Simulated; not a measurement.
# SnBr4, PBE: a self-consistent calculation at fixed positions

Program: an electronic-structure code (development build), plane waves with its own PAW datasets. The cell is a known structure type with other elements put in, at an estimated volume. It was generated, and needn't be a real material.

## Input

Lengths are in Å, energies in eV and positions fractional. Keys for the starting density, mixing and convergence are left out.

```yaml
crystal:
  lattice:
    - [5.601602, 0.0, 0.0]
    - [0.0, 5.601602, 0.0]
    - [0.0, 0.0, 5.601602]
  atoms:
    - { symbol: Sn, position: [0.0, 0.0, 0.0] }
    - { symbol: Br, position: [0.25, 0.25, 0.25] }
    - { symbol: Br, position: [0.75, 0.75, 0.25] }
    - { symbol: Br, position: [0.25, 0.75, 0.75] }
    - { symbol: Br, position: [0.75, 0.25, 0.75] }
kpoints:
  mp_grid: { grid: [3, 3, 3], shift: [0.0, 0.0, 0.0] }
magnetization:
  spin_polarized: false
scf:
  occupations: { method: fermi_dirac }
  lower_state_search: "off"
hamiltonian:
  pseudopotentials: { kind: paw }
  xc: pbe
basis:
  ecutwfc: 420
```

## Result

- Free energy: -17160.0172 eV per cell, -3432.0034 eV per atom (its zero depends on the PAW datasets)
- Energy extrapolated to zero smearing: -17160.0172 eV per cell
- Valence electrons: 42
- k-points at the start of the run: 4
- Spin: not polarised

Electrons near each atom are the smooth valence density's integral over a sphere (radii in Å: Sn 1.40, Br 1.40). The spheres may overlap, only waves up to 11 Å⁻¹ are summed, and the values aren't ionic charges.

| Atom | Electrons |
|---|---|
| Sn 1 | 12.39 |
| Br 2 | 6.09 |
| Br 3 | 6.09 |
| Br 4 | 6.09 |
| Br 5 | 6.09 |

Long-wave Fourier components of the smooth valence density, as the integral over the cell of the density times exp(-iG·r), in electrons:

| h k l | d, Å | Re | Im |
|---|---|---|---|
| 0 0 1 | 5.602 | 11.5 | 0.00 |
| 0 1 0 | 5.602 | 11.5 | 0.00 |
| 1 0 0 | 5.602 | 11.5 | 0.00 |
| 0 1 1 | 3.961 | 9.55 | 0.00 |
| 0 1 -1 | 3.961 | 9.55 | 0.00 |
| 1 0 1 | 3.961 | 9.55 | 0.00 |
| 1 0 -1 | 3.961 | 9.55 | 0.00 |
| 1 1 0 | 3.961 | 9.55 | 0.00 |
| 1 -1 0 | 3.961 | 9.55 | 0.00 |
| 1 1 1 | 3.234 | 8.60 | 13.0 |
| 1 1 -1 | 3.234 | 8.60 | -13.0 |
| 1 -1 1 | 3.234 | 8.60 | -13.0 |
| 1 -1 -1 | 3.234 | 8.60 | 13.0 |
| 0 0 2 | 2.801 | -2.23 | 0.00 |

This state isn't known to be the ground state.
